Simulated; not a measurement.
# Se4Al2Cu, a composed functional: a self-consistent calculation at fixed positions

Program: an electronic-structure code (development build), plane waves with its own PAW datasets. The cell is a known structure type with other elements put in, at an estimated volume. It was generated, and needn't be a real material.

## Input

Lengths are in Å, energies in eV and positions fractional. Keys for the starting density, mixing and convergence are left out.

```yaml
crystal:
  lattice:
    - [0.0, 5.551291, 0.0]
    - [5.551291, 0.0, 0.0]
    - [2.775645, 2.775645, -5.158151]
  atoms:
    - { symbol: Se, position: [0.405, 0.405, 0.73] }
    - { symbol: Se, position: [0.595, 0.135, 0.27] }
    - { symbol: Se, position: [0.865, 0.865, 0.73] }
    - { symbol: Se, position: [0.135, 0.595, 0.27] }
    - { symbol: Al, position: [0.75, 0.25, 0.5] }
    - { symbol: Al, position: [0.5, 0.5, 0.0] }
    - { symbol: Cu, position: [0.0, 0.0, 0.0] }
kpoints:
  mp_grid: { grid: [4, 4, 4], shift: [0.0, 0.0, 0.0] }
magnetization:
  spin_polarized: false
scf:
  occupations: { method: fermi_dirac }
  lower_state_search: "off"
hamiltonian:
  pseudopotentials: { kind: paw }
  xc: { exchange: { b88: 0.84, rpbe: 0.16 }, correlation: pbe }
basis:
  ecutwfc: 420
```

## Result

- Free energy: -29634.7278 eV per cell, -4233.5325 eV per atom (its zero depends on the PAW datasets)
- Energy extrapolated to zero smearing: -29634.6313 eV per cell
- Valence electrons: 89
- k-points at the start of the run: 14
- Spin: not polarised

Electrons near each atom are the smooth valence density's integral over a sphere (radii in Å: Se 1.40, Al 1.40, Cu 1.40). The spheres may overlap, only waves up to 11 Å⁻¹ are summed, and the values aren't ionic charges.

| Atom | Electrons |
|---|---|
| Se 1 | 15.23 |
| Se 2 | 15.23 |
| Se 3 | 15.23 |
| Se 4 | 15.23 |
| Al 5 | 2.64 |
| Al 6 | 2.65 |
| Cu 7 | 18.33 |

Long-wave Fourier components of the smooth valence density, as its integral over the cell times exp(-iG·r), in electrons:

| h k l | d, Å | Re | Im |
|---|---|---|---|
| 0 0 1 | 5.158 | 10.2 | 0.00 |
| 0 1 0 | 4.888 | 10.9 | -1.51 |
| 0 1 1 | 4.888 | 10.9 | 1.51 |
| 1 0 0 | 4.888 | 10.9 | 1.51 |
| 1 0 1 | 4.888 | 10.9 | -1.51 |
| 1 1 1 | 3.925 | 16.8 | 0.00 |
| 1 -1 0 | 3.925 | 16.8 | 0.00 |
| 1 1 0 | 3.124 | 15.8 | 43.8 |
| 1 1 2 | 3.124 | 15.8 | -43.8 |
| 1 -1 1 | 3.124 | 15.8 | 43.8 |
| 1 -1 -1 | 3.124 | 15.8 | -43.8 |
| 0 1 2 | 2.923 | 18.4 | -0.33 |
| 0 1 -1 | 2.923 | 18.4 | 0.33 |
| 1 0 2 | 2.923 | 18.4 | 0.33 |

This state isn't known to be the ground state.
